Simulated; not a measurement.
# Mo4Zr2, PBE: a self-consistent calculation at fixed positions

Program: an electronic-structure code (development build), plane waves with its own PAW datasets. The cell matches entry 1522745 of the Crystallography Open Database, at 1.019 times its volume per atom.

## Input

Lengths are in Å, energies in eV and positions fractional. Keys for the starting density, mixing and convergence are left out.

```yaml
crystal:
  lattice:
    - [0.0, 3.817806, 3.817806]
    - [3.817806, 0.0, 3.817806]
    - [3.817806, 3.817806, 0.0]
  atoms:
    - { symbol: Mo, position: [0.625, 0.625, 0.625] }
    - { symbol: Mo, position: [0.125, 0.625, 0.625] }
    - { symbol: Mo, position: [0.625, 0.625, 0.125] }
    - { symbol: Mo, position: [0.625, 0.125, 0.625] }
    - { symbol: Zr, position: [0.0, 0.0, 0.0] }
    - { symbol: Zr, position: [0.25, 0.25, 0.25] }
kpoints:
  mp_grid: { grid: [4, 4, 4], shift: [0.0, 0.0, 0.0] }
magnetization:
  spin_polarized: false
scf:
  occupations: { method: fermi_dirac }
  lower_state_search: "off"
hamiltonian:
  pseudopotentials: { kind: paw }
  xc: pbe
basis:
  ecutwfc: 420
```

## Result

- Free energy: -28192.7068 eV per cell, -4698.7845 eV per atom (its zero depends on the PAW datasets)
- Energy extrapolated to zero smearing: -28192.6666 eV per cell
- Valence electrons: 80
- k-points at the start of the run: 8
- Spin: not polarised

Electrons near each atom are the smooth valence density's integral over a sphere (radii in Å: Mo 1.40, Zr 1.40). The spheres may overlap, only waves up to 11 Å⁻¹ are summed, and the values aren't ionic charges.

| Atom | Electrons |
|---|---|
| Mo 1 | 12.81 |
| Mo 2 | 12.81 |
| Mo 3 | 12.81 |
| Mo 4 | 12.81 |
| Zr 5 | 9.96 |
| Zr 6 | 9.96 |

Long-wave Fourier components of the smooth valence density, as its integral over the cell times exp(-iG·r), in electrons:

| h k l | d, Å | Re | Im |
|---|---|---|---|
| 0 0 1 | 4.408 | -6.40 | 6.40 |
| 0 1 0 | 4.408 | -6.40 | 6.40 |
| 1 0 0 | 4.408 | -6.40 | 6.40 |
| 1 1 1 | 4.408 | -6.40 | -6.40 |
| 0 1 -1 | 2.700 | 10.3 | 0.00 |
| 1 0 -1 | 2.700 | 10.3 | 0.00 |
| 1 1 2 | 2.700 | 10.3 | 0.00 |
| 1 2 1 | 2.700 | 10.3 | 0.00 |
| 1 -1 0 | 2.700 | 10.3 | 0.00 |
| 2 1 1 | 2.700 | 10.3 | 0.00 |
| 0 1 2 | 2.302 | 11.8 | 11.8 |
| 0 2 1 | 2.302 | 11.8 | 11.8 |
| 1 0 2 | 2.302 | 11.8 | 11.8 |
| 1 1 -1 | 2.302 | 11.8 | -11.8 |

This state isn't known to be the ground state.
